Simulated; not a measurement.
# Mg4O6, PBE: a self-consistent calculation at fixed positions

Program: an electronic-structure code (development build), plane waves with its own PAW datasets. The cell is a known structure type with other elements put in, at an estimated volume. It was generated, and needn't be a real material.

## Input

Lengths are in Å, energies in eV and positions fractional. Keys for the starting density, mixing and convergence are left out.

```yaml
crystal:
  lattice:
    - [4.82927, 0.0, 0.0]
    - [-2.414635, 1.394092, 4.394448]
    - [2.414635, -4.182277, 0.0]
  atoms:
    - { symbol: Mg, position: [0.35216, 0.05648, 0.35216] }
    - { symbol: Mg, position: [0.14784, 0.44352, 0.14784] }
    - { symbol: Mg, position: [0.64784, 0.94352, 0.64784] }
    - { symbol: Mg, position: [0.85216, 0.55648, 0.85216] }
    - { symbol: O, position: [0.55668, 0.75, 0.25] }
    - { symbol: O, position: [0.25, 0.75, 0.94332] }
    - { symbol: O, position: [0.94332, 0.75, 0.55668] }
    - { symbol: O, position: [0.44332, 0.25, 0.75] }
    - { symbol: O, position: [0.75, 0.25, 0.05668] }
    - { symbol: O, position: [0.05668, 0.25, 0.44332] }
kpoints:
  mp_grid: { grid: [5, 4, 5], shift: [0.0, 0.5, 0.0] }
magnetization:
  spin_polarized: false
scf:
  occupations: { method: fermi_dirac }
  lower_state_search: "off"
hamiltonian:
  pseudopotentials: { kind: paw }
  xc: pbe
basis:
  ecutwfc: 420
```

## Result

- Free energy: -11098.8893 eV per cell, -1109.8889 eV per atom (its zero depends on the PAW datasets)
- Energy extrapolated to zero smearing: -11098.7076 eV per cell
- Valence electrons: 76
- k-points at the start of the run: 30
- Spin: not polarised

Electrons near each atom are the smooth valence density's integral over a sphere (radii in Å: Mg 1.40, O 0.95). The spheres may overlap, only waves up to 11 Å⁻¹ are summed, and the values aren't ionic charges.

| Atom | Electrons |
|---|---|
| Mg 1 | 10.82 |
| Mg 2 | 10.82 |
| Mg 3 | 10.82 |
| Mg 4 | 10.82 |
| O 5 | 5.68 |
| O 6 | 5.68 |
| O 7 | 5.68 |
| O 8 | 5.68 |
| O 9 | 5.68 |
| O 10 | 5.68 |

Long-wave Fourier components of the smooth valence density, as its integral over the cell times exp(-iG·r), in electrons:

| h k l | d, Å | Re | Im |
|---|---|---|---|
| 0 1 -1 | 3.531 | -11.6 | 0.00 |
| 1 -1 0 | 3.531 | -11.6 | 0.00 |
| 1 0 1 | 3.531 | -11.6 | 0.00 |
| 0 1 1 | 2.589 | -20.0 | 0.00 |
| 1 1 0 | 2.589 | -20.0 | 0.00 |
| 1 -2 1 | 2.589 | -20.0 | 0.00 |
| 1 0 -1 | 2.415 | 14.8 | 0.00 |
| 1 -1 2 | 2.415 | 14.8 | 0.00 |
| 2 -1 1 | 2.415 | 14.8 | 0.00 |
| 0 2 0 | 2.197 | -1.91 | 0.00 |
| 1 0 2 | 2.116 | 16.5 | 0.00 |
| 1 -1 -1 | 2.116 | -16.5 | 0.00 |
| 1 1 -1 | 2.116 | 16.5 | 0.00 |
| 1 -2 2 | 2.116 | -16.5 | 0.00 |

This state isn't known to be the ground state.
